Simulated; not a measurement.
# WClBr5Cs2, PBE: a self-consistent calculation at fixed positions

Program: an electronic-structure code (development build), plane waves with its own PAW datasets. The cell is a crystal's, with a point defect. It was generated, and needn't be a real material.

## Input

Lengths are in Å, energies in eV and positions fractional. Keys for the starting density, mixing and convergence are left out.

```yaml
crystal:
  lattice:
    - [0.089199, 5.362635, 5.434924]
    - [5.462803, 0.151606, 5.372517]
    - [5.458409, 5.295834, 0.156]
  atoms:
    - { symbol: W, position: [0.003414, 0.003871, 0.017484] }
    - { symbol: Cl, position: [0.774788, 0.227152, 0.222586] }
    - { symbol: Br, position: [0.242477, 0.755116, 0.233952] }
    - { symbol: Br, position: [0.286748, 0.743931, 0.715632] }
    - { symbol: Br, position: [0.758896, 0.234296, 0.757803] }
    - { symbol: Br, position: [0.264194, 0.22646, 0.752578] }
    - { symbol: Br, position: [0.777625, 0.757864, 0.231319] }
    - { symbol: Cs, position: [0.249353, 0.245078, 0.272169] }
    - { symbol: Cs, position: [0.73453, 0.755149, 0.749028] }
kpoints:
  mp_grid: { grid: [3, 3, 3], shift: [0.0, 0.0, 0.0] }
magnetization:
  spin_polarized: false
scf:
  occupations: { method: fermi_dirac }
  lower_state_search: "off"
hamiltonian:
  pseudopotentials: { kind: paw }
  xc: pbe
basis:
  ecutwfc: 420
```

## Result

- Free energy: -36731.2470 eV per cell, -4081.2497 eV per atom (its zero depends on the PAW datasets)
- Energy extrapolated to zero smearing: -36731.0874 eV per cell
- Valence electrons: 74
- k-points at the start of the run: 14
- Spin: not polarised

Electrons near each atom are the smooth valence density's integral over a sphere (radii in Å: W 1.40, Cl 1.28, Br 1.40, Cs 1.40). The spheres may overlap, only waves up to 11 Å⁻¹ are summed, and the values aren't ionic charges.

| Atom | Electrons |
|---|---|
| W 1 | 12.25 |
| Cl 2 | 6.26 |
| Br 3 | 6.18 |
| Br 4 | 6.03 |
| Br 5 | 6.08 |
| Br 6 | 6.10 |
| Br 7 | 6.12 |
| Cs 8 | 6.69 |
| Cs 9 | 6.69 |

Long-wave Fourier components of the smooth valence density, as its integral over the cell times exp(-iG·r), in electrons:

| h k l | d, Å | Re | Im |
|---|---|---|---|
| 1 1 1 | 6.309 | 15.2 | -1.81 |
| 1 0 0 | 6.172 | 11.7 | -0.07 |
| 0 1 0 | 6.070 | 14.5 | -0.37 |
| 0 0 1 | 6.065 | 11.9 | -1.25 |
| 0 1 1 | 5.415 | 9.44 | -2.11 |
| 1 1 0 | 5.322 | 9.86 | -1.03 |
| 1 0 1 | 5.250 | 9.86 | -2.32 |
| 1 2 1 | 3.828 | 9.26 | -2.86 |
| 2 1 1 | 3.817 | 10.1 | -1.22 |
| 1 1 2 | 3.798 | 9.03 | -6.09 |
| 1 0 -1 | 3.764 | 9.63 | 6.25 |
| 1 -1 0 | 3.740 | 9.12 | 1.75 |
| 0 1 -1 | 3.663 | 9.87 | 0.45 |
| 1 2 2 | 3.293 | 7.02 | -1.91 |

This state isn't known to be the ground state.
